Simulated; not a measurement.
# Br8Cd2, PBE: a self-consistent calculation at fixed positions

Program: an electronic-structure code (development build), plane waves with its own PAW datasets. The cell is a known structure type with other elements put in, then strained and with its atoms displaced. It was generated, and needn't be a real material.

## Input

Lengths are in Å, energies in eV and positions fractional. Keys for the starting density, mixing and convergence are left out.

```yaml
crystal:
  lattice:
    - [-4.466602, 4.395146, 4.051273]
    - [4.464414, -4.25044, 3.888374]
    - [4.492172, 4.27601, -3.8908]
  atoms:
    - { symbol: Br, position: [0.371658, 0.822452, 0.569513] }
    - { symbol: Br, position: [0.802136, 0.753067, 0.436679] }
    - { symbol: Br, position: [0.735733, 0.798483, 0.914962] }
    - { symbol: Br, position: [0.801539, 0.363171, 0.051696] }
    - { symbol: Br, position: [0.621833, 0.188293, 0.423874] }
    - { symbol: Br, position: [0.217077, 0.658531, 0.960146] }
    - { symbol: Br, position: [0.254726, 0.211052, 0.067329] }
    - { symbol: Br, position: [0.203718, 0.272896, 0.555709] }
    - { symbol: Cd, position: [0.141829, 0.860347, 0.263056] }
    - { symbol: Cd, position: [0.884236, 0.147616, 0.781826] }
kpoints:
  mp_grid: { grid: [3, 3, 3], shift: [0.0, 0.0, 0.5] }
magnetization:
  spin_polarized: false
scf:
  occupations: { method: fermi_dirac }
  lower_state_search: "off"
hamiltonian:
  pseudopotentials: { kind: paw }
  xc: pbe
basis:
  ecutwfc: 420
```

## Result

- Free energy: -38775.5695 eV per cell, -3877.5569 eV per atom (its zero depends on the PAW datasets)
- Energy extrapolated to zero smearing: -38775.2970 eV per cell
- Valence electrons: 96
- k-points at the start of the run: 14
- Spin: not polarised

Electrons near each atom are the smooth valence density's integral over a sphere (radii in Å: Br 1.40, Cd 1.40). The spheres may overlap, only waves up to 11 Å⁻¹ are summed, and the values aren't ionic charges.

| Atom | Electrons |
|---|---|
| Br 1 | 5.97 |
| Br 2 | 5.86 |
| Br 3 | 5.88 |
| Br 4 | 5.96 |
| Br 5 | 5.88 |
| Br 6 | 5.92 |
| Br 7 | 5.92 |
| Br 8 | 5.84 |
| Cd 9 | 18.57 |
| Cd 10 | 18.56 |

Long-wave Fourier components of the smooth valence density, as its integral over the cell times exp(-iG·r), in electrons:

| h k l | d, Å | Re | Im |
|---|---|---|---|
| 0 0 1 | 6.246 | 2.30 | -0.60 |
| 1 -1 0 | 6.210 | -4.89 | 0.91 |
| 1 0 0 | 5.963 | 22.1 | -2.42 |
| 1 0 -1 | 5.942 | 27.7 | 1.77 |
| 0 1 0 | 5.938 | 22.1 | -0.28 |
| 0 1 -1 | 5.748 | -25.3 | -3.24 |
| 1 -1 -1 | 4.478 | 35.8 | 2.42 |
| 1 -1 1 | 4.333 | -36.9 | 7.00 |
| 1 1 -1 | 3.968 | -0.02 | -0.93 |
| 0 1 1 | 3.587 | 14.1 | -3.57 |
| 2 -1 -1 | 3.575 | 8.18 | -0.38 |
| 1 0 1 | 3.554 | -12.2 | 4.09 |
| 2 -1 0 | 3.541 | -14.6 | 3.76 |
| 1 0 -2 | 3.540 | -6.64 | -4.47 |

This state isn't known to be the ground state.
